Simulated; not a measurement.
# Nd2Co2AlCl, PBE: a self-consistent calculation at fixed positions

Program: an electronic-structure code (development build), plane waves with its own PAW datasets. The cell is a known structure type with other elements put in, then strained and with its atoms displaced. It was generated, and needn't be a real material.

## Input

Lengths are in Å, energies in eV and positions fractional. Keys for the starting density, mixing and convergence are left out.

```yaml
crystal:
  lattice:
    - [-2.227575, 3.374278, 4.83878]
    - [4.492076, -0.021789, 0.032441]
    - [2.195219, 3.057634, -4.633766]
  atoms:
    - { symbol: Nd, position: [0.186172, 0.693985, 0.801845] }
    - { symbol: Nd, position: [0.80306, 0.304863, 0.189272] }
    - { symbol: Co, position: [0.289107, 0.013152, 0.283857] }
    - { symbol: Co, position: [0.705527, 0.993251, 0.70056] }
    - { symbol: Al, position: [0.505551, 0.494414, 0.504039] }
    - { symbol: Cl, position: [0.006749, 0.012851, 0.995312] }
kpoints:
  mp_grid: { grid: [4, 5, 4], shift: [0.0, 0.0, 0.0] }
magnetization:
  spin_polarized: false
scf:
  occupations: { method: fermi_dirac }
  lower_state_search: "off"
hamiltonian:
  pseudopotentials: { kind: paw }
  xc: pbe
basis:
  ecutwfc: 420
```

## Result

- Free energy: -26529.0755 eV per cell, -4421.5126 eV per atom (its zero depends on the PAW datasets)
- Energy extrapolated to zero smearing: -26528.3823 eV per cell
- Valence electrons: 72
- k-points at the start of the run: 42
- Spin: not polarised

Electrons near each atom are the smooth valence density's integral over a sphere (radii in Å: Nd 1.40, Co 1.39, Al 1.40, Cl 1.28). The spheres may overlap, only waves up to 11 Å⁻¹ are summed, and the values aren't ionic charges.

| Atom | Electrons |
|---|---|
| Nd 1 | 11.48 |
| Nd 2 | 11.47 |
| Co 3 | 17.24 |
| Co 4 | 17.06 |
| Al 5 | 1.97 |
| Cl 6 | 7.16 |

Long-wave Fourier components of the smooth valence density, as its integral over the cell times exp(-iG·r), in electrons:

| h k l | d, Å | Re | Im |
|---|---|---|---|
| 1 0 0 | 5.481 | 3.32 | -0.05 |
| 0 0 1 | 5.170 | 2.93 | 0.02 |
| 1 0 -1 | 4.745 | 21.9 | -1.45 |
| 0 1 0 | 4.083 | 26.0 | -1.03 |
| 1 -1 -1 | 4.037 | 25.5 | -0.25 |
| 1 -1 0 | 3.699 | -16.6 | -0.60 |
| 0 1 1 | 3.663 | -19.8 | -0.99 |
| 1 0 1 | 3.211 | -4.11 | -0.72 |
| 1 1 0 | 2.969 | 5.54 | -0.04 |
| 2 -1 -1 | 2.952 | 8.26 | 0.15 |
| 2 0 -1 | 2.911 | -14.7 | -0.73 |
| 0 1 -1 | 2.884 | 8.26 | -0.21 |
| 1 -1 -2 | 2.834 | 4.85 | 0.18 |
| 1 0 -2 | 2.769 | -13.8 | 0.42 |

This state isn't known to be the ground state.
